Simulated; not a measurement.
# Al8UCr4, PBE: a self-consistent calculation at fixed positions

Program: an electronic-structure code (development build), plane waves with its own PAW datasets. The cell matches entry 1523292 of the Crystallography Open Database, at 1.014 times its volume per atom.

## Input

Lengths are in Å, energies in eV and positions fractional. Keys for the starting density, mixing and convergence are left out.

```yaml
crystal:
  lattice:
    - [0.0, 0.0, 5.12152]
    - [4.466284, -4.466284, 2.56076]
    - [4.466284, 4.466284, -2.56076]
  atoms:
    - { symbol: Al, position: [0.0, 0.3435, 0.3435] }
    - { symbol: Al, position: [0.3435, 0.6565, 0.3435] }
    - { symbol: Al, position: [0.0, 0.6565, 0.6565] }
    - { symbol: Al, position: [0.6565, 0.3435, 0.6565] }
    - { symbol: U, position: [0.0, 0.0, 0.0] }
    - { symbol: Al, position: [0.5, 0.784, 0.784] }
    - { symbol: Al, position: [0.284, 0.216, 0.784] }
    - { symbol: Al, position: [0.5, 0.216, 0.216] }
    - { symbol: Al, position: [0.716, 0.784, 0.216] }
    - { symbol: Cr, position: [0.5, 0.0, 0.5] }
    - { symbol: Cr, position: [0.5, 0.5, 0.0] }
    - { symbol: Cr, position: [0.0, 0.0, 0.5] }
    - { symbol: Cr, position: [0.0, 0.5, 0.0] }
kpoints:
  mp_grid: { grid: [4, 3, 3], shift: [0.5, 0.5, 0.5] }
magnetization:
  spin_polarized: false
scf:
  occupations: { method: fermi_dirac }
  lower_state_search: "off"
hamiltonian:
  pseudopotentials: { kind: paw }
  xc: pbe
basis:
  ecutwfc: 420
```

## Result

- Free energy: -31903.1007 eV per cell, -2454.0847 eV per atom (its zero depends on the PAW datasets)
- Energy extrapolated to zero smearing: -31902.8442 eV per cell
- Valence electrons: 94
- k-points at the start of the run: 12
- Spin: not polarised

Electrons near each atom are the smooth valence density's integral over a sphere (radii in Å: Al 1.40, U 1.40, Cr 1.40). The spheres may overlap, only waves up to 11 Å⁻¹ are summed, and the values aren't ionic charges.

| Atom | Electrons |
|---|---|
| Al 1 | 2.22 |
| Al 2 | 2.22 |
| Al 3 | 2.22 |
| Al 4 | 2.22 |
| U 5 | 10.83 |
| Al 6 | 2.40 |
| Al 7 | 2.41 |
| Al 8 | 2.40 |
| Al 9 | 2.41 |
| Cr 10 | 13.60 |
| Cr 11 | 13.60 |
| Cr 12 | 13.60 |
| Cr 13 | 13.60 |

Long-wave Fourier components of the smooth valence density, as the integral over the cell of the density times exp(-iG·r), in electrons:

| h k l | d, Å | Re | Im |
|---|---|---|---|
| 0 0 1 | 6.316 | 8.25 | 0.00 |
| 0 1 0 | 6.316 | 8.25 | 0.00 |
| 0 1 1 | 4.466 | -35.3 | 0.00 |
| 0 1 -1 | 4.466 | -35.3 | 0.00 |
| 1 0 0 | 4.443 | 6.63 | 0.00 |
| 1 0 -1 | 4.443 | 6.63 | 0.00 |
| 1 1 0 | 4.443 | 6.63 | 0.00 |
| 1 1 -1 | 4.443 | 6.63 | 0.00 |
| 0 0 2 | 3.158 | 41.3 | 0.00 |
| 0 2 0 | 3.158 | 41.3 | 0.00 |
| 1 0 1 | 3.150 | 5.50 | 0.00 |
| 1 0 -2 | 3.150 | 5.50 | 0.00 |
| 1 1 1 | 3.150 | 5.50 | 0.00 |
| 1 1 -2 | 3.150 | 5.50 | 0.00 |

This state isn't known to be the ground state. Spin polarisation was switched off, and a magnetic state may lie much lower.
